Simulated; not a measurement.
# V2O4, PBE +U: a self-consistent calculation at fixed positions

Program: an electronic-structure code (development build), plane waves with its own PAW datasets. The cell is a known structure type with other elements put in, at an estimated volume. It was generated, and needn't be a real material.

## Input

Lengths are in Å, energies in eV and positions fractional. Keys for the starting density, mixing and convergence are left out.

```yaml
crystal:
  lattice:
    - [4.61203201, 0.0, 0.0]
    - [0.0, 4.61203201, 0.0]
    - [0.0, 0.0, 3.03172697]
  atoms:
    - { symbol: V, position: [0.0, 0.0, 0.0], spin: 1.0 }
    - { symbol: V, position: [0.5, 0.5, 0.5], spin: 1.0 }
    - { symbol: O, position: [0.304, 0.304, 0.0] }
    - { symbol: O, position: [0.696, 0.696, 0.0] }
    - { symbol: O, position: [0.804, 0.196, 0.5] }
    - { symbol: O, position: [0.196, 0.804, 0.5] }
kpoints:
  mp_grid: { grid: [4, 4, 6], shift: [0.5, 0.5, 0.5] }
magnetization:
  spin_polarized: true
scf:
  occupations: { method: fermi_dirac, width: 0.0956 }
hamiltonian:
  pseudopotentials: { kind: paw }
  xc: pbe
  hubbard:
    projectors: all-electron-ortho-atomic
    sites: [{ species: V, l: d, u_eff: 5.46 }]
basis:
  ecutwfc: 420
```

## Result

- Free energy: -8089.4889 eV per cell, -1348.2481 eV per atom (its zero depends on the PAW datasets)
- Energy extrapolated to zero smearing: -8089.4887 eV per cell
- Valence electrons: 50
- k-points at the start of the run: 9
- Spin: collinear
- Total spin moment of the cell: about 2.0 μB

Electrons near each atom are the smooth valence density's integral over a sphere (radii in Å: V 1.40, O 0.95). The spheres may overlap, only waves up to 11 Å⁻¹ are summed, and the values aren't ionic charges. The spin moments are the program's own, from other spheres that don't overlap.

| Atom | Electrons | Spin moment, μB |
|---|---|---|
| V 1 | 12.74 | 0.94 |
| V 2 | 12.74 | 0.94 |
| O 3 | 5.73 | -0.08 |
| O 4 | 5.73 | -0.08 |
| O 5 | 5.73 | -0.08 |
| O 6 | 5.73 | -0.08 |

Long-wave Fourier components of the smooth valence density, as its integral over the cell times exp(-iG·r), in electrons:

| h k l | d, Å | Re | Im |
|---|---|---|---|
| 1 1 0 | 3.261 | 19.1 | 0.00 |
| 1 -1 0 | 3.261 | 19.1 | 0.00 |
| 0 1 1 | 2.533 | 8.89 | 0.00 |
| 0 1 -1 | 2.533 | 8.89 | 0.00 |
| 1 0 1 | 2.533 | 8.89 | 0.00 |
| 1 0 -1 | 2.533 | 8.89 | 0.00 |
| 0 2 0 | 2.306 | 1.94 | 0.00 |
| 2 0 0 | 2.306 | 1.94 | 0.00 |
| 1 1 1 | 2.220 | -12.3 | 0.00 |
| 1 1 -1 | 2.220 | -12.3 | 0.00 |
| 1 -1 1 | 2.220 | 12.3 | 0.00 |
| 1 -1 -1 | 2.220 | 12.3 | 0.00 |
| 1 2 0 | 2.063 | 7.67 | 0.00 |
| 1 -2 0 | 2.063 | -7.67 | 0.00 |

This state isn't known to be the ground state.
